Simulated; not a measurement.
# Al2Cu4Mn2, a composed functional: a self-consistent calculation at fixed positions

Program: an electronic-structure code (development build), plane waves with its own PAW datasets. The cell is disordered. It was generated, and needn't be a real material.

## Input

Lengths are in Å, energies in eV and positions fractional. Keys for the starting density, mixing and convergence are left out.

```yaml
crystal:
  lattice:
    - [4.588132, 0.172993, -0.569493]
    - [-0.015597, 4.32548, -0.157467]
    - [0.508595, 0.30265, 5.410391]
  atoms:
    - { symbol: Al, position: [0.287446, 0.890996, 0.308246] }
    - { symbol: Al, position: [0.685116, 0.583752, 0.347304] }
    - { symbol: Cu, position: [0.848183, 0.013195, 0.100847] }
    - { symbol: Cu, position: [0.489322, 0.85134, 0.805131] }
    - { symbol: Cu, position: [0.157429, 0.389725, 0.395632] }
    - { symbol: Cu, position: [0.750296, 0.317495, 0.727305] }
    - { symbol: Mn, position: [0.290881, 0.359318, 0.948157] }
    - { symbol: Mn, position: [0.988021, 0.809418, 0.659943] }
kpoints:
  mp_grid: { grid: [4, 4, 4], shift: [0.0, 0.5, 0.5] }
magnetization:
  spin_polarized: false
scf:
  occupations: { method: fermi_dirac }
  lower_state_search: "off"
hamiltonian:
  pseudopotentials: { kind: paw }
  xc: { exchange: b88, correlation: pbe }
basis:
  ecutwfc: 420
```

## Result

- Free energy: -35422.2913 eV per cell, -4427.7864 eV per atom (its zero depends on the PAW datasets)
- Energy extrapolated to zero smearing: -35422.1192 eV per cell
- Valence electrons: 112
- k-points at the start of the run: 32
- Spin: not polarised

Electrons near each atom are the smooth valence density's integral over a sphere (radii in Å: Al 1.40, Cu 1.40, Mn 1.40). The spheres may overlap, only waves up to 11 Å⁻¹ are summed, and the values aren't ionic charges.

| Atom | Electrons |
|---|---|
| Al 1 | 2.58 |
| Al 2 | 2.51 |
| Cu 3 | 18.73 |
| Cu 4 | 18.85 |
| Cu 5 | 18.96 |
| Cu 6 | 18.90 |
| Mn 7 | 14.38 |
| Mn 8 | 14.74 |

Long-wave Fourier components of the smooth valence density, as its integral over the cell times exp(-iG·r), in electrons:

| h k l | d, Å | Re | Im |
|---|---|---|---|
| 0 0 1 | 5.439 | 7.35 | 24.8 |
| 1 0 0 | 4.621 | 10.7 | 3.93 |
| 0 1 0 | 4.324 | 3.33 | -10.1 |
| 1 0 -1 | 3.572 | -1.19 | 22.9 |
| 1 0 1 | 3.474 | -25.4 | -9.01 |
| 0 1 1 | 3.419 | 7.26 | 0.24 |
| 0 1 -1 | 3.352 | 26.5 | -2.89 |
| 1 1 0 | 3.220 | -2.12 | 14.9 |
| 1 -1 0 | 3.098 | 0.40 | 26.7 |
| 1 1 -1 | 2.777 | -8.16 | -3.83 |
| 1 1 1 | 2.765 | 21.0 | 13.8 |
| 1 -1 -1 | 2.732 | -7.73 | 31.6 |
| 0 0 2 | 2.720 | -12.9 | 2.71 |
| 1 -1 1 | 2.654 | 26.0 | -7.86 |

This state isn't known to be the ground state.
